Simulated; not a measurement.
# MgFPd, BLYP: a self-consistent calculation at fixed positions

Program: an electronic-structure code (development build), plane waves with its own PAW datasets. The system is an isolated atom, molecule or cluster in a periodic box.

## Input

Lengths are in Å, energies in eV and positions fractional. Keys for the starting density, mixing and convergence are left out.

```yaml
crystal:
  lattice:
    - [9.613086, 0.0, 0.0]
    - [0.0, 9.636685, 0.0]
    - [0.0, 0.0, 7.709946]
  atoms:
    - { symbol: Mg, position: [0.366133663, 0.365237034, 0.543489122] }
    - { symbol: F, position: [0.538447769, 0.470350085, 0.456510878] }
    - { symbol: Pd, position: [0.633866337, 0.634762966, 0.491929001] }
kpoints:
  mp_grid: { grid: [1, 1, 1], shift: [0.0, 0.0, 0.0] }
magnetization:
  spin_polarized: false
scf:
  occupations: { method: fermi_dirac }
  lower_state_search: "off"
hamiltonian:
  pseudopotentials: { kind: paw }
  xc: blyp
total_charge: 1
basis:
  ecutwfc: 420
```

## Result

- Free energy: -9718.1782 eV per cell, -3239.3927 eV per atom (its zero depends on the PAW datasets)
- Energy extrapolated to zero smearing: -9718.0436 eV per cell
- Valence electrons: 34
- k-points at the start of the run: 1
- Spin: not polarised

Electrons near each atom are the smooth valence density's integral over a sphere (radii in Å: Mg 1.40, F 0.96, Pd 1.40). The spheres may overlap, only waves up to 11 Å⁻¹ are summed, and the values aren't ionic charges.

| Atom | Electrons |
|---|---|
| Mg 1 | 8.61 |
| F 2 | 6.73 |
| Pd 3 | 17.12 |

Long-wave Fourier components of the smooth valence density, as its integral over the cell times exp(-iG·r), in electrons:

| h k l | d, Å | Re | Im |
|---|---|---|---|
| 0 1 0 | 9.637 | -24.0 | 4.65 |
| 1 0 0 | 9.613 | -24.0 | 7.63 |
| 0 0 1 | 7.710 | -31.4 | -0.37 |
| 1 1 0 | 6.806 | 4.09 | -7.98 |
| 1 -1 0 | 6.806 | 30.9 | -2.82 |
| 0 1 1 | 6.020 | 24.2 | -3.64 |
| 0 1 -1 | 6.020 | 20.3 | -5.28 |
| 1 0 1 | 6.014 | 25.0 | -6.40 |
| 1 0 -1 | 6.014 | 19.5 | -8.01 |
| 1 1 1 | 5.102 | -6.76 | 5.59 |
| 1 1 -1 | 5.102 | -0.73 | 9.51 |
| 1 -1 1 | 5.102 | -29.4 | 2.43 |
| 1 -1 -1 | 5.102 | -28.0 | 2.77 |
| 0 2 0 | 4.818 | 3.30 | -4.37 |

This state isn't known to be the ground state.
